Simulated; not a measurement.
# Nb, r2SCAN: a self-consistent calculation at fixed positions

Program: an electronic-structure code (development build), plane waves with its own PAW datasets. The cell is a known structure type with other elements put in, then strained and with its atoms displaced. It was generated, and needn't be a real material.

## Input

Lengths are in Å, energies in eV and positions fractional. Keys for the starting density, mixing and convergence are left out.

```yaml
crystal:
  lattice:
    - [-1.687828, 1.691146, 1.393605]
    - [1.698602, -1.695347, 1.411757]
    - [1.700687, 1.708206, -1.398698]
  atoms:
    - { symbol: Nb, position: [0.972045, 0.008529, 0.043255] }
kpoints:
  mp_grid: { grid: [8, 8, 7], shift: [0.5, 0.0, 0.5] }
magnetization:
  spin_polarized: false
scf:
  occupations: { method: fermi_dirac, width: 0.0102 }
  lower_state_search: "off"
hamiltonian:
  pseudopotentials: { kind: paw }
  xc: r2scan
basis:
  ecutwfc: 500
```

## Result

- Free energy: -4563.3534 eV per cell, -4563.3534 eV per atom (its zero depends on the PAW datasets)
- Energy extrapolated to zero smearing: -4563.3533 eV per cell
- Valence electrons: 13
- k-points at the start of the run: 224
- Spin: not polarised

Electrons near each atom are the smooth valence density's integral over a sphere (radii in Å: Nb 1.40). The spheres may overlap, only waves up to 11 Å⁻¹ are summed, and the values aren't ionic charges.

| Atom | Electrons |
|---|---|
| Nb 1 | 11.77 |

Long-wave Fourier components of the smooth valence density, as its integral over the cell times exp(-iG·r), in electrons:

| h k l | d, Å | Re | Im |
|---|---|---|---|
| 0 0 1 | 2.413 | 4.91 | -1.37 |
| 1 -1 0 | 2.394 | 4.92 | 1.15 |
| 0 1 0 | 2.172 | 4.28 | -0.23 |
| 0 1 -1 | 2.167 | 4.16 | 0.92 |
| 1 0 0 | 2.160 | 4.18 | 0.74 |
| 1 0 -1 | 2.155 | 3.81 | 1.83 |
| 1 -1 1 | 1.700 | 2.57 | -0.11 |
| 1 -1 -1 | 1.700 | 2.25 | 1.23 |
| 1 1 -1 | 1.403 | 1.30 | 0.54 |
| 0 1 1 | 1.343 | 1.13 | -0.38 |
| 1 0 1 | 1.340 | 1.17 | -0.11 |
| 0 1 -2 | 1.339 | 1.04 | 0.55 |
| 1 -2 0 | 1.338 | 1.12 | 0.33 |
| 1 -2 1 | 1.337 | 1.16 | 0.01 |

This state isn't known to be the ground state.
